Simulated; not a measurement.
# SrCrO3, r2SCAN +U: a self-consistent calculation at fixed positions

Program: an electronic-structure code (development build), plane waves with its own PAW datasets. The cell is a known structure type with other elements put in, at an estimated volume. It was generated, and needn't be a real material.

## Input

Lengths are in Å, energies in eV and positions fractional. Keys for the starting density, mixing and convergence are left out.

```yaml
crystal:
  lattice:
    - [3.77361382, 0.0, 0.0]
    - [0.0, 3.77361382, 0.0]
    - [0.0, 0.0, 3.77361382]
  atoms:
    - { symbol: Sr, position: [0.0, 0.0, 0.0] }
    - { symbol: Cr, position: [0.5, 0.5, 0.5] }
    - { symbol: O, position: [0.0, 0.5, 0.5] }
    - { symbol: O, position: [0.5, 0.0, 0.5] }
    - { symbol: O, position: [0.5, 0.5, 0.0] }
kpoints:
  mp_grid: { grid: [5, 5, 5], shift: [0.0, 0.0, 0.0] }
magnetization:
  spin_polarized: false
scf:
  occupations: { method: cold, width: 0.1037 }
  lower_state_search: "off"
hamiltonian:
  pseudopotentials: { kind: paw }
  xc: r2scan
  hubbard:
    projectors: all-electron-ortho-atomic
    sites: [{ species: Cr, l: d, u_eff: 2.96 }]
basis:
  ecutwfc: 500
```

## Result

- Free energy: -8644.9714 eV per cell, -1728.9943 eV per atom (its zero depends on the PAW datasets)
- Energy extrapolated to zero smearing: -8644.9709 eV per cell
- Valence electrons: 42
- k-points at the start of the run: 10
- Spin: not polarised

Electrons near each atom are the smooth valence density's integral over a sphere (radii in Å: Sr 1.40, Cr 1.40, O 0.95). The spheres may overlap, only waves up to 11 Å⁻¹ are summed, and the values aren't ionic charges.

| Atom | Electrons |
|---|---|
| Sr 1 | 8.12 |
| Cr 2 | 14.99 |
| O 3 | 5.79 |
| O 4 | 5.79 |
| O 5 | 5.79 |

Eigenvalues of the Hubbard occupation matrices (for one spin):

- Cr 2 3d: 0.32 0.32 0.54 0.54 0.54

Long-wave Fourier components of the smooth valence density, as its integral over the cell times exp(-iG·r), in electrons:

| h k l | d, Å | Re | Im |
|---|---|---|---|
| 0 0 1 | 3.774 | -9.63 | 0.00 |
| 0 1 0 | 3.774 | -9.63 | 0.00 |
| 1 0 0 | 3.774 | -9.63 | 0.00 |
| 0 1 1 | 2.668 | 8.30 | 0.00 |
| 0 1 -1 | 2.668 | 8.30 | 0.00 |
| 1 0 1 | 2.668 | 8.30 | 0.00 |
| 1 0 -1 | 2.668 | 8.30 | 0.00 |
| 1 1 0 | 2.668 | 8.30 | 0.00 |
| 1 -1 0 | 2.668 | 8.30 | 0.00 |
| 1 1 1 | 2.179 | 5.90 | 0.00 |
| 1 1 -1 | 2.179 | 5.90 | 0.00 |
| 1 -1 1 | 2.179 | 5.90 | 0.00 |
| 1 -1 -1 | 2.179 | 5.90 | 0.00 |
| 0 0 2 | 1.887 | 16.4 | 0.00 |

This state isn't known to be the ground state.
